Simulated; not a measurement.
# La2Se8Ge2K2, PBE: a self-consistent calculation at fixed positions

Program: an electronic-structure code (development build), plane waves with its own PAW datasets. The cell is a known structure type with other elements put in, at an estimated volume. It was generated, and needn't be a real material.

## Input

Lengths are in Å, energies in eV and positions fractional. Keys for the starting density, mixing and convergence are left out.

```yaml
crystal:
  lattice:
    - [6.796747, 0.0, 0.0]
    - [0.0, 6.978412, 0.0]
    - [-2.787662, 0.0, 8.500224]
  atoms:
    - { symbol: La, position: [0.2317, 0.9997, 0.55344] }
    - { symbol: La, position: [0.7683, 0.4997, 0.44656] }
    - { symbol: Se, position: [0.0097, 0.2588, 0.28353] }
    - { symbol: Se, position: [0.9903, 0.7588, 0.71647] }
    - { symbol: Se, position: [0.0327, 0.275, 0.73059] }
    - { symbol: Se, position: [0.9673, 0.775, 0.26941] }
    - { symbol: Se, position: [0.4148, 0.5346, 0.15133] }
    - { symbol: Se, position: [0.5852, 0.0346, 0.84867] }
    - { symbol: Se, position: [0.5771, 0.0852, 0.42233] }
    - { symbol: Se, position: [0.4229, 0.5852, 0.57767] }
    - { symbol: Ge, position: [0.2168, 0.532, 0.3182] }
    - { symbol: Ge, position: [0.7832, 0.032, 0.6818] }
    - { symbol: K, position: [0.2576, 0.0114, 0.0624] }
    - { symbol: K, position: [0.7424, 0.5114, 0.9376] }
kpoints:
  mp_grid: { grid: [3, 3, 2], shift: [0.0, 0.5, 0.0] }
magnetization:
  spin_polarized: false
scf:
  occupations: { method: gaussian, width: 0.0206 }
  lower_state_search: "off"
hamiltonian:
  pseudopotentials: { kind: paw }
  xc: pbe
basis:
  ecutwfc: 420
```

## Result

- Free energy: -67934.8196 eV per cell, -4852.4871 eV per atom (its zero depends on the PAW datasets)
- Energy extrapolated to zero smearing: -67934.8196 eV per cell
- Valence electrons: 196
- k-points at the start of the run: 8
- Spin: not polarised

Electrons near each atom are the smooth valence density's integral over a sphere (radii in Å: La 1.40, Se 1.40, Ge 1.40, K 1.40). The spheres may overlap, only waves up to 11 Å⁻¹ are summed, and the values aren't ionic charges.

| Atom | Electrons |
|---|---|
| La 1 | 8.20 |
| La 2 | 8.20 |
| Se 3 | 15.12 |
| Se 4 | 15.12 |
| Se 5 | 15.11 |
| Se 6 | 15.11 |
| Se 7 | 15.10 |
| Se 8 | 15.10 |
| Se 9 | 15.10 |
| Se 10 | 15.10 |
| Ge 11 | 13.29 |
| Ge 12 | 13.29 |
| K 13 | 7.80 |
| K 14 | 7.80 |

Long-wave Fourier components of the smooth valence density, as its integral over the cell times exp(-iG·r), in electrons:

| h k l | d, Å | Re | Im |
|---|---|---|---|
| 0 0 1 | 8.500 | -32.9 | 0.00 |
| 1 0 0 | 6.458 | 13.2 | 0.00 |
| 1 0 -1 | 6.147 | 18.2 | 0.00 |
| 0 1 1 | 5.394 | 2.34 | 29.4 |
| 0 1 -1 | 5.394 | -2.34 | -29.4 |
| 1 1 0 | 4.740 | 5.93 | 20.4 |
| 1 -1 0 | 4.740 | -5.93 | 20.4 |
| 1 1 -1 | 4.613 | -7.80 | -4.17 |
| 1 -1 -1 | 4.613 | 7.80 | -4.17 |
| 1 0 1 | 4.510 | -27.7 | 0.00 |
| 0 0 2 | 4.250 | -38.8 | 0.00 |
| 1 0 -2 | 4.202 | -32.9 | 0.00 |
| 1 1 1 | 3.788 | -3.36 | -16.8 |
| 1 -1 1 | 3.788 | 3.36 | -16.8 |

This state isn't known to be the ground state.
